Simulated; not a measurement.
# Si6Ag4Li6, a composed functional: a self-consistent calculation at fixed positions

Program: an electronic-structure code (development build), plane waves with its own PAW datasets. The cell is a known structure type with other elements put in, at an estimated volume, with no exact symmetry. It was generated, and needn't be a real material.

## Input

Lengths are in Å, energies in eV and positions fractional. Keys for the starting density, mixing and convergence are left out.

```yaml
crystal:
  lattice:
    - [6.24705152, -0.00459887, 0.00182317]
    - [-0.00459887, 6.17236137, 0.03096956]
    - [0.00185552, 0.03152672, 6.25715528]
  atoms:
    - { symbol: Si, position: [0.263909, 0.214212, 0.251696] }
    - { symbol: Si, position: [0.261223, 0.257805, 0.759522] }
    - { symbol: Si, position: [0.756652, 0.819356, 0.714381] }
    - { symbol: Si, position: [0.733051, 0.723654, 0.223149] }
    - { symbol: Ag, position: [0.015378, 0.96853, 0.00385] }
    - { symbol: Ag, position: [0.444736, 0.027884, 0.535675] }
    - { symbol: Ag, position: [0.502086, 0.475651, 0.007119] }
    - { symbol: Ag, position: [0.9892, 0.527975, 0.443305] }
    - { symbol: Li, position: [0.998663, 0.007906, 0.501006] }
    - { symbol: Li, position: [0.485182, 0.992668, 0.020365] }
    - { symbol: Li, position: [0.475045, 0.500623, 0.548475] }
    - { symbol: Li, position: [0.008012, 0.458032, 0.988591] }
    - { symbol: Si, position: [0.220522, 0.738729, 0.258135] }
    - { symbol: Si, position: [0.75096, 0.240172, 0.774205] }
    - { symbol: Li, position: [0.746285, 0.244309, 0.238394] }
    - { symbol: Li, position: [0.315944, 0.734229, 0.766764] }
kpoints:
  mp_grid: { grid: [3, 3, 3], shift: [0.5, 0.0, 0.5] }
magnetization:
  spin_polarized: false
scf:
  occupations: { method: fermi_dirac, width: 0.0145 }
  lower_state_search: "off"
hamiltonian:
  pseudopotentials: { kind: paw }
  xc:
    exchange: { pbe: { weight: 1.0, kappa: 1.161, mu: 0.2259 } }
    correlation: lda
basis:
  ecutwfc: 420
```

## Result

- Free energy: -35777.6751 eV per cell, -2236.1047 eV per atom (its zero depends on the PAW datasets)
- Energy extrapolated to zero smearing: -35777.6726 eV per cell
- Valence electrons: 118
- k-points at the start of the run: 14
- Spin: not polarised

Electrons near each atom are the smooth valence density's integral over a sphere (radii in Å: Si 1.40, Ag 1.40, Li 1.40). The spheres may overlap, only waves up to 11 Å⁻¹ are summed, and the values aren't ionic charges.

| Atom | Electrons |
|---|---|
| Si 1 | 3.36 |
| Si 2 | 3.44 |
| Si 3 | 3.26 |
| Si 4 | 3.29 |
| Ag 5 | 18.29 |
| Ag 6 | 18.43 |
| Ag 7 | 18.32 |
| Ag 8 | 18.33 |
| Li 9 | 2.97 |
| Li 10 | 2.98 |
| Li 11 | 2.86 |
| Li 12 | 2.89 |
| Si 13 | 3.46 |
| Si 14 | 3.25 |
| Li 15 | 2.76 |
| Li 16 | 2.91 |

Long-wave Fourier components of the smooth valence density, as its integral over the cell times exp(-iG·r), in electrons:

| h k l | d, Å | Re | Im |
|---|---|---|---|
| 0 0 1 | 6.257 | 2.34 | -2.75 |
| 1 0 0 | 6.247 | -0.24 | -6.57 |
| 0 1 0 | 6.172 | 1.05 | -0.17 |
| 1 0 1 | 4.422 | 0.75 | -6.39 |
| 1 0 -1 | 4.420 | -2.14 | 12.5 |
| 0 1 1 | 4.416 | 0.82 | 8.40 |
| 1 -1 0 | 4.394 | 1.77 | -16.4 |
| 1 1 0 | 4.387 | 0.28 | 2.68 |
| 0 1 -1 | 4.372 | -2.79 | -8.75 |
| 1 -1 -1 | 3.607 | 46.4 | 1.63 |
| 1 1 1 | 3.605 | 48.0 | 4.78 |
| 1 -1 1 | 3.584 | 41.3 | 5.87 |
| 1 1 -1 | 3.579 | 46.7 | 1.39 |
| 0 0 2 | 3.128 | 43.7 | -0.50 |

This state isn't known to be the ground state.
